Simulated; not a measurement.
# Hg8I4O4S, PBE: a self-consistent calculation at fixed positions

Program: an electronic-structure code (development build), plane waves with its own PAW datasets. The cell is a crystal's, with a point defect. It was generated, and needn't be a real material.

## Input

Lengths are in Å, energies in eV and positions fractional. Keys for the starting density, mixing and convergence are left out.

```yaml
crystal:
  lattice:
    - [0.040278, 7.104164, -0.045403]
    - [8.767107, -3.5013, -0.011528]
    - [1.371914, 0.050472, -6.657714]
  atoms:
    - { symbol: Hg, position: [0.764596, 0.860255, 0.781672] }
    - { symbol: Hg, position: [0.93293, 0.160847, 0.702557] }
    - { symbol: Hg, position: [0.255321, 0.149443, 0.225233] }
    - { symbol: Hg, position: [0.110528, 0.872999, 0.270106] }
    - { symbol: Hg, position: [0.296875, 0.475587, 0.806914] }
    - { symbol: Hg, position: [0.853053, 0.494648, 0.724421] }
    - { symbol: Hg, position: [0.656957, 0.512379, 0.199212] }
    - { symbol: Hg, position: [0.146935, 0.496898, 0.283173] }
    - { symbol: I, position: [0.43924, 0.216145, 0.683342] }
    - { symbol: I, position: [0.233215, 0.77512, 0.824453] }
    - { symbol: I, position: [0.545603, 0.776505, 0.305079] }
    - { symbol: I, position: [0.795167, 0.220822, 0.197484] }
    - { symbol: O, position: [0.6457, 0.608343, 0.812976] }
    - { symbol: O, position: [0.038012, 0.398434, 0.645501] }
    - { symbol: O, position: [0.342694, 0.401336, 0.178497] }
    - { symbol: O, position: [0.947155, 0.600401, 0.360137] }
    - { symbol: S, position: [0.943919, 0.993184, 0.070913] }
kpoints:
  mp_grid: { grid: [3, 2, 3], shift: [0.5, 0.0, 0.5] }
magnetization:
  spin_polarized: false
scf:
  occupations: { method: fermi_dirac }
  lower_state_search: "off"
hamiltonian:
  pseudopotentials: { kind: paw }
  xc: pbe
basis:
  ecutwfc: 420
```

## Result

- Free energy: -143720.6961 eV per cell, -8454.1586 eV per atom (its zero depends on the PAW datasets)
- Energy extrapolated to zero smearing: -143720.6465 eV per cell
- Valence electrons: 258
- k-points at the start of the run: 10
- Spin: not polarised

Electrons near each atom are the smooth valence density's integral over a sphere (radii in Å: Hg 1.40, I 1.40, O 0.95, S 1.32). The spheres may overlap, only waves up to 11 Å⁻¹ are summed, and the values aren't ionic charges.

| Atom | Electrons |
|---|---|
| Hg 1 | 18.57 |
| Hg 2 | 18.67 |
| Hg 3 | 18.69 |
| Hg 4 | 18.78 |
| Hg 5 | 18.49 |
| Hg 6 | 18.64 |
| Hg 7 | 18.49 |
| Hg 8 | 18.63 |
| I 9 | 15.04 |
| I 10 | 15.06 |
| I 11 | 15.05 |
| I 12 | 15.06 |
| O 13 | 5.49 |
| O 14 | 5.70 |
| O 15 | 5.59 |
| O 16 | 5.52 |
| S 17 | 5.48 |

Long-wave Fourier components of the smooth valence density, as its integral over the cell times exp(-iG·r), in electrons:

| h k l | d, Å | Re | Im |
|---|---|---|---|
| 0 1 0 | 8.599 | -30.3 | -4.80 |
| 0 0 1 | 6.652 | 6.68 | -3.95 |
| 1 0 0 | 6.585 | 23.9 | -6.19 |
| 1 -1 0 | 6.546 | 14.7 | 6.43 |
| 0 1 1 | 5.879 | 3.30 | 1.55 |
| 1 0 1 | 4.907 | -26.8 | 3.50 |
| 1 -1 -1 | 4.829 | 34.2 | 4.74 |
| 0 1 -1 | 4.805 | -2.03 | 9.13 |
| 1 -1 1 | 4.518 | -6.66 | -2.56 |
| 1 0 -1 | 4.481 | 11.2 | -5.43 |
| 1 1 0 | 4.480 | 2.43 | -5.46 |
| 1 -2 0 | 4.442 | 15.0 | -2.38 |
| 0 2 0 | 4.300 | 8.38 | 4.28 |
| 1 1 1 | 4.045 | -0.01 | -4.37 |

This state isn't known to be the ground state.
